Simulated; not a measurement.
# Sn3Rh3Tm3, a composed functional: a self-consistent calculation at fixed positions

Program: an electronic-structure code (development build), plane waves with its own PAW datasets. The cell is a crystal's, with a point defect. It was generated, and needn't be a real material.

## Input

Lengths are in Å, energies in eV and positions fractional. Keys for the starting density, mixing and convergence are left out.

```yaml
crystal:
  lattice:
    - [3.594433, 6.274895, 0.079012]
    - [-3.674482, 6.321111, 0.073709]
    - [0.002596, 0.043168, 3.650662]
  atoms:
    - { symbol: Sn, position: [0.716723, 0.273358, 0.467985] }
    - { symbol: Sn, position: [0.274955, 0.989914, 0.550408] }
    - { symbol: Sn, position: [0.023821, 0.763072, 0.499433] }
    - { symbol: Rh, position: [0.286454, 0.391337, 0.461513] }
    - { symbol: Tm, position: [0.637141, 0.662593, 0.491074] }
    - { symbol: Rh, position: [0.421817, 0.599035, 0.015782] }
    - { symbol: Tm, position: [0.535855, 0.021809, 0.014314] }
    - { symbol: Tm, position: [0.997926, 0.410221, 0.965166] }
    - { symbol: Rh, position: [0.97759, 0.986977, 0.951582] }
kpoints:
  mp_grid: { grid: [3, 3, 5], shift: [0.0, 0.0, 0.5] }
magnetization:
  spin_polarized: false
scf:
  occupations: { method: fermi_dirac, width: 0.0137 }
  lower_state_search: "off"
hamiltonian:
  pseudopotentials: { kind: paw }
  xc:
    exchange: { pbe: { weight: 1.0, kappa: 0.677, mu: 0.1464 } }
    correlation: { pbe: { weight: 1.0, beta: 0.053 } }
basis:
  ecutwfc: 420
```

## Result

- Free energy: -75412.2087 eV per cell, -8379.1343 eV per atom (its zero depends on the PAW datasets)
- Energy extrapolated to zero smearing: -75412.1900 eV per cell
- Valence electrons: 162
- k-points at the start of the run: 23
- Spin: not polarised

Electrons near each atom are the smooth valence density's integral over a sphere (radii in Å: Sn 1.40, Rh 1.40, Tm 1.40). The spheres may overlap, only waves up to 11 Å⁻¹ are summed, and the values aren't ionic charges.

| Atom | Electrons |
|---|---|
| Sn 1 | 12.53 |
| Sn 2 | 12.69 |
| Sn 3 | 12.86 |
| Rh 4 | 16.48 |
| Tm 5 | 21.63 |
| Rh 6 | 16.30 |
| Tm 7 | 21.20 |
| Tm 8 | 21.14 |
| Rh 9 | 16.77 |

Long-wave Fourier components of the smooth valence density, as the integral over the cell of the density times exp(-iG·r), in electrons:

| h k l | d, Å | Re | Im |
|---|---|---|---|
| 0 1 0 | 6.330 | -5.53 | 5.14 |
| 1 1 0 | 6.296 | -6.14 | -8.19 |
| 1 0 0 | 6.261 | -7.26 | -1.17 |
| 1 2 0 | 3.655 | 12.9 | 19.4 |
| 0 0 1 | 3.650 | 1.29 | 1.83 |
| 1 -1 0 | 3.634 | 0.94 | 10.9 |
| 2 1 0 | 3.615 | 20.0 | 10.6 |
| 1 1 1 | 3.191 | -0.77 | 3.07 |
| 0 1 1 | 3.176 | 13.0 | -5.71 |
| 1 0 1 | 3.172 | 10.2 | 9.91 |
| 0 2 0 | 3.165 | 24.1 | 3.04 |
| 2 2 0 | 3.148 | 11.9 | 13.1 |
| 0 1 -1 | 3.147 | 14.3 | -16.3 |
| 1 0 -1 | 3.135 | 6.85 | -10.9 |

This state isn't known to be the ground state. Spin polarisation was switched off, and a magnetic state may lie much lower.
